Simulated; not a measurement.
# Co2SnSc, PBE: a self-consistent calculation at fixed positions

Program: an electronic-structure code (development build), plane waves with its own PAW datasets. The cell is a known structure type with other elements put in, then strained and with its atoms displaced. It was generated, and needn't be a real material.

## Input

Lengths are in Å, energies in eV and positions fractional. Keys for the starting density, mixing and convergence are left out.

```yaml
crystal:
  lattice:
    - [0.103527, 3.225313, 3.189799]
    - [3.166882, 0.132392, 3.160935]
    - [3.371043, 3.40061, -0.07177]
  atoms:
    - { symbol: Co, position: [0.233065, 0.236999, 0.242454] }
    - { symbol: Co, position: [0.73757, 0.749984, 0.778453] }
    - { symbol: Sn, position: [0.005837, 0.97135, 0.016671] }
    - { symbol: Sc, position: [0.509419, 0.484686, 0.495841] }
kpoints:
  mp_grid: { grid: [5, 5, 5], shift: [0.0, 0.0, 0.0] }
magnetization:
  spin_polarized: false
scf:
  occupations: { method: fermi_dirac }
  lower_state_search: "off"
hamiltonian:
  pseudopotentials: { kind: paw }
  xc: pbe
basis:
  ecutwfc: 420
```

## Result

- Free energy: -18413.3034 eV per cell, -4603.3259 eV per atom (its zero depends on the PAW datasets)
- Energy extrapolated to zero smearing: -18413.2311 eV per cell
- Valence electrons: 59
- k-points at the start of the run: 63
- Spin: not polarised

Electrons near each atom are the smooth valence density's integral over a sphere (radii in Å: Co 1.39, Sn 1.40, Sc 1.40). The spheres may overlap, only waves up to 11 Å⁻¹ are summed, and the values aren't ionic charges.

| Atom | Electrons |
|---|---|
| Co 1 | 16.57 |
| Co 2 | 16.55 |
| Sn 3 | 12.36 |
| Sc 4 | 9.64 |

Long-wave Fourier components of the smooth valence density, as the integral over the cell of the density times exp(-iG·r), in electrons:

| h k l | d, Å | Re | Im |
|---|---|---|---|
| 0 0 1 | 3.895 | 5.36 | -1.45 |
| 1 1 1 | 3.782 | -2.52 | -0.42 |
| 1 0 0 | 3.625 | 2.51 | 0.13 |
| 0 1 0 | 3.581 | 3.11 | 1.02 |
| 1 0 1 | 3.236 | -10.7 | -2.16 |
| 1 1 0 | 3.210 | -10.6 | -1.99 |
| 0 1 1 | 3.205 | -10.6 | 2.13 |
| 1 1 2 | 2.393 | 32.7 | 0.06 |
| 1 0 -1 | 2.303 | 32.0 | 3.37 |
| 0 1 -1 | 2.292 | 31.8 | 4.32 |
| 2 1 1 | 2.266 | 31.4 | 3.35 |
| 1 2 1 | 2.234 | 30.8 | 4.24 |
| 1 -1 0 | 2.176 | 30.5 | -0.88 |
| 1 0 2 | 2.013 | -3.60 | -1.07 |

This state isn't known to be the ground state. Spin polarisation was switched off, and a magnetic state may lie much lower.
